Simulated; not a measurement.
# C2H6, r2SCAN: a self-consistent calculation at fixed positions

Program: an electronic-structure code (development build), plane waves with its own PAW datasets. The system is an isolated atom, molecule or cluster in a periodic box.

## Input

Lengths are in Å, energies in eV and positions fractional. Keys for the starting density, mixing and convergence are left out.

```yaml
crystal:
  lattice:
    - [11.347767, 0.0, 0.0]
    - [0.0, 10.729752, 0.0]
    - [0.0, 0.0, 9.617058]
  atoms:
    - { symbol: C, position: [0.455186745, 0.556867661, 0.504953943], spin: 0.5 }
    - { symbol: C, position: [0.554353795, 0.46260627, 0.482368819], spin: 0.5 }
    - { symbol: H, position: [0.44187167, 0.604617807, 0.41117819] }
    - { symbol: H, position: [0.378457461, 0.499453563, 0.533594653] }
    - { symbol: H, position: [0.480003159, 0.619739642, 0.58882181] }
    - { symbol: H, position: [0.621542539, 0.503035771, 0.412962886] }
    - { symbol: H, position: [0.593037462, 0.436253682, 0.573753585] }
    - { symbol: H, position: [0.521650822, 0.380260358, 0.428397314] }
kpoints:
  mp_grid: { grid: [1, 1, 1], shift: [0.0, 0.0, 0.0] }
magnetization:
  spin_polarized: true
scf:
  occupations: { method: fermi_dirac }
hamiltonian:
  pseudopotentials: { kind: paw }
  xc: r2scan
basis:
  ecutwfc: 500
total_charge: 1
```

## Result

- Free energy: -590.6059 eV per cell, -73.8257 eV per atom (its zero depends on the PAW datasets)
- Energy extrapolated to zero smearing: -590.5900 eV per cell
- Valence electrons: 13
- k-points at the start of the run: 1
- Spin: collinear
- Total spin moment of the cell: about 1.0 μB

Electrons near each atom are the smooth valence density's integral over a sphere (radii in Å: C 1.06, H 0.66). The spheres may overlap, only waves up to 11 Å⁻¹ are summed, and the values aren't ionic charges. The spin moments are the program's own, from other spheres that don't overlap.

| Atom | Electrons | Spin moment, μB |
|---|---|---|
| C 1 | 4.58 | 0.05 |
| C 2 | 4.60 | 0.05 |
| H 3 | 0.92 | 0.01 |
| H 4 | 0.75 | 0.12 |
| H 5 | 0.84 | 0.03 |
| H 6 | 0.76 | 0.10 |
| H 7 | 0.96 | 0.00 |
| H 8 | 0.80 | 0.07 |

Long-wave Fourier components of the smooth valence density, as its integral over the cell times exp(-iG·r), in electrons:

| h k l | d, Å | Re | Im |
|---|---|---|---|
| 1 0 0 | 11.348 | -11.6 | 0.39 |
| 0 1 0 | 10.730 | -11.5 | 0.67 |
| 0 0 1 | 9.617 | -11.9 | -0.52 |
| 1 1 0 | 7.796 | 11.4 | -1.10 |
| 1 -1 0 | 7.796 | 9.08 | 0.23 |
| 1 0 1 | 7.337 | 10.9 | 0.14 |
| 1 0 -1 | 7.337 | 10.3 | -0.77 |
| 0 1 1 | 7.162 | 10.3 | -0.12 |
| 0 1 -1 | 7.162 | 10.8 | -1.05 |
| 1 1 1 | 6.056 | -10.5 | 0.49 |
| 1 1 -1 | 6.056 | -10.4 | 1.36 |
| 1 -1 1 | 6.056 | -8.86 | -0.60 |
| 1 -1 -1 | 6.056 | -7.80 | 0.15 |
| 2 0 0 | 5.674 | 8.10 | -0.55 |

This state isn't known to be the ground state.
